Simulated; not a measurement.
# Cr3Cl6, PBE: a self-consistent calculation at fixed positions

Program: an electronic-structure code (development build), plane waves with its own PAW datasets. The cell is a known structure type with other elements put in, at an estimated volume. It was generated, and needn't be a real material.

## Input

Lengths are in Å, energies in eV and positions fractional. Keys for the starting density, mixing and convergence are left out.

```yaml
crystal:
  lattice:
    - [6.18922848, 0.0, 0.0]
    - [-3.09461424, 5.36003296, 0.0]
    - [0.0, 0.0, 6.84538244]
  atoms:
    - { symbol: Cr, position: [0.47, 0.0, 0.3333], spin: 3.0 }
    - { symbol: Cr, position: [0.0, 0.47, 0.66663], spin: -3.0 }
    - { symbol: Cr, position: [0.53, 0.53, 0.99997], spin: -3.0 }
    - { symbol: Cl, position: [0.419, 0.269, 0.213], spin: 0.0 }
    - { symbol: Cl, position: [0.731, 0.15, 0.54633], spin: 0.0 }
    - { symbol: Cl, position: [0.85, 0.581, 0.87967], spin: 0.0 }
    - { symbol: Cl, position: [0.269, 0.419, 0.787], spin: 0.0 }
    - { symbol: Cl, position: [0.15, 0.731, 0.45367], spin: 0.0 }
    - { symbol: Cl, position: [0.581, 0.85, 0.12033], spin: 0.0 }
kpoints:
  mp_grid: { grid: [4, 4, 3], shift: [0.0, 0.0, 0.5] }
magnetization:
  spin_polarized: true
scf:
  occupations: { method: fermi_dirac, width: 0.1039 }
hamiltonian:
  pseudopotentials: { kind: paw }
  xc: pbe
basis:
  ecutwfc: 420
```

## Result

- Free energy: -16611.1916 eV per cell, -1845.6880 eV per atom (its zero depends on the PAW datasets)
- Energy extrapolated to zero smearing: -16611.1011 eV per cell
- Valence electrons: 84
- k-points at the start of the run: 26
- Spin: collinear
- Total spin moment of the cell: about -2.1 μB

Electrons near each atom are the smooth valence density's integral over a sphere (radii in Å: Cr 1.40, Cl 1.28). The spheres may overlap, only waves up to 11 Å⁻¹ are summed, and the values aren't ionic charges. The spin moments are the program's own, from other spheres that don't overlap.

| Atom | Electrons | Spin moment, μB |
|---|---|---|
| Cr 1 | 14.80 | 2.11 |
| Cr 2 | 14.78 | -1.81 |
| Cr 3 | 14.78 | -1.81 |
| Cl 4 | 6.64 | 0.00 |
| Cl 5 | 6.64 | -0.01 |
| Cl 6 | 6.63 | -0.03 |
| Cl 7 | 6.63 | -0.03 |
| Cl 8 | 6.64 | 0.00 |
| Cl 9 | 6.64 | -0.01 |

Long-wave Fourier components of the smooth valence density, as the integral over the cell of the density times exp(-iG·r), in electrons:

| h k l | d, Å | Re | Im |
|---|---|---|---|
| 0 0 1 | 6.845 | -0.02 | -0.04 |
| 0 1 0 | 5.360 | -16.1 | 0.00 |
| 1 0 0 | 5.360 | -16.2 | 0.00 |
| 1 -1 0 | 5.360 | -16.2 | 0.00 |
| 0 1 1 | 4.220 | -12.4 | -21.5 |
| 0 1 -1 | 4.220 | -18.4 | 32.0 |
| 1 0 1 | 4.220 | -18.5 | 32.0 |
| 1 0 -1 | 4.220 | -12.4 | -21.5 |
| 1 -1 1 | 4.220 | 24.8 | 0.01 |
| 1 -1 -1 | 4.220 | 36.9 | 0.00 |
| 1 1 0 | 3.095 | -13.9 | 1.49 |
| 1 -2 0 | 3.095 | -13.9 | 1.49 |
| 2 -1 0 | 3.095 | -13.9 | -1.49 |
| 0 1 2 | 2.885 | -9.37 | 16.2 |

This state isn't known to be the ground state.
